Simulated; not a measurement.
# Ho2Sb2Dy2, PBE: a self-consistent calculation at fixed positions

Program: an electronic-structure code (development build), plane waves with its own PAW datasets. The cell is a known structure type with other elements put in, then strained and with its atoms displaced. It was generated, and needn't be a real material.

## Input

Lengths are in Å, energies in eV and positions fractional. Keys for the starting density, mixing and convergence are left out.

```yaml
crystal:
  lattice:
    - [4.530167, 0.052085, 0.016835]
    - [0.052085, 4.541443, -0.026586]
    - [0.031741, -0.050127, 8.4092]
  atoms:
    - { symbol: Ho, position: [0.752093, 0.222877, 0.032566] }
    - { symbol: Ho, position: [0.261936, 0.808442, 0.021262] }
    - { symbol: Sb, position: [0.264449, 0.230814, 0.268901] }
    - { symbol: Sb, position: [0.755852, 0.763567, 0.751062] }
    - { symbol: Dy, position: [0.24245, 0.227021, 0.662762] }
    - { symbol: Dy, position: [0.78701, 0.725298, 0.34204] }
kpoints:
  mp_grid: { grid: [4, 4, 2], shift: [0.0, 0.5, 0.0] }
magnetization:
  spin_polarized: false
scf:
  occupations: { method: fermi_dirac, width: 0.1427 }
  lower_state_search: "off"
hamiltonian:
  pseudopotentials: { kind: paw }
  xc: pbe
basis:
  ecutwfc: 420
```

## Result

- Free energy: -56812.3346 eV per cell, -9468.7224 eV per atom (its zero depends on the PAW datasets)
- Energy extrapolated to zero smearing: -56810.1682 eV per cell
- Valence electrons: 112
- k-points at the start of the run: 16
- Spin: not polarised

Electrons near each atom are the smooth valence density's integral over a sphere (radii in Å: Ho 1.40, Sb 1.40, Dy 1.40). The spheres may overlap, only waves up to 11 Å⁻¹ are summed, and the values aren't ionic charges.

| Atom | Electrons |
|---|---|
| Ho 1 | 19.13 |
| Ho 2 | 19.14 |
| Sb 3 | 13.36 |
| Sb 4 | 13.23 |
| Dy 5 | 17.82 |
| Dy 6 | 17.87 |

Long-wave Fourier components of the smooth valence density, as its integral over the cell times exp(-iG·r), in electrons:

| h k l | d, Å | Re | Im |
|---|---|---|---|
| 0 0 1 | 8.409 | 17.3 | -6.20 |
| 0 1 0 | 4.540 | 11.2 | -0.83 |
| 1 0 0 | 4.529 | 2.74 | -0.29 |
| 0 0 2 | 4.204 | -4.65 | -7.70 |
| 0 1 -1 | 4.015 | 6.21 | -1.73 |
| 1 0 1 | 4.000 | 1.29 | 0.26 |
| 0 1 1 | 3.975 | 10.6 | 2.44 |
| 1 0 -1 | 3.975 | -7.53 | 1.84 |
| 1 1 0 | 3.244 | -18.4 | -4.52 |
| 1 -1 0 | 3.170 | 16.4 | -9.26 |
| 0 1 -2 | 3.103 | 28.2 | 5.90 |
| 1 0 2 | 3.093 | -20.9 | 2.13 |
| 1 0 -2 | 3.070 | 17.1 | -2.26 |
| 0 1 2 | 3.067 | -17.9 | -5.15 |

This state isn't known to be the ground state.
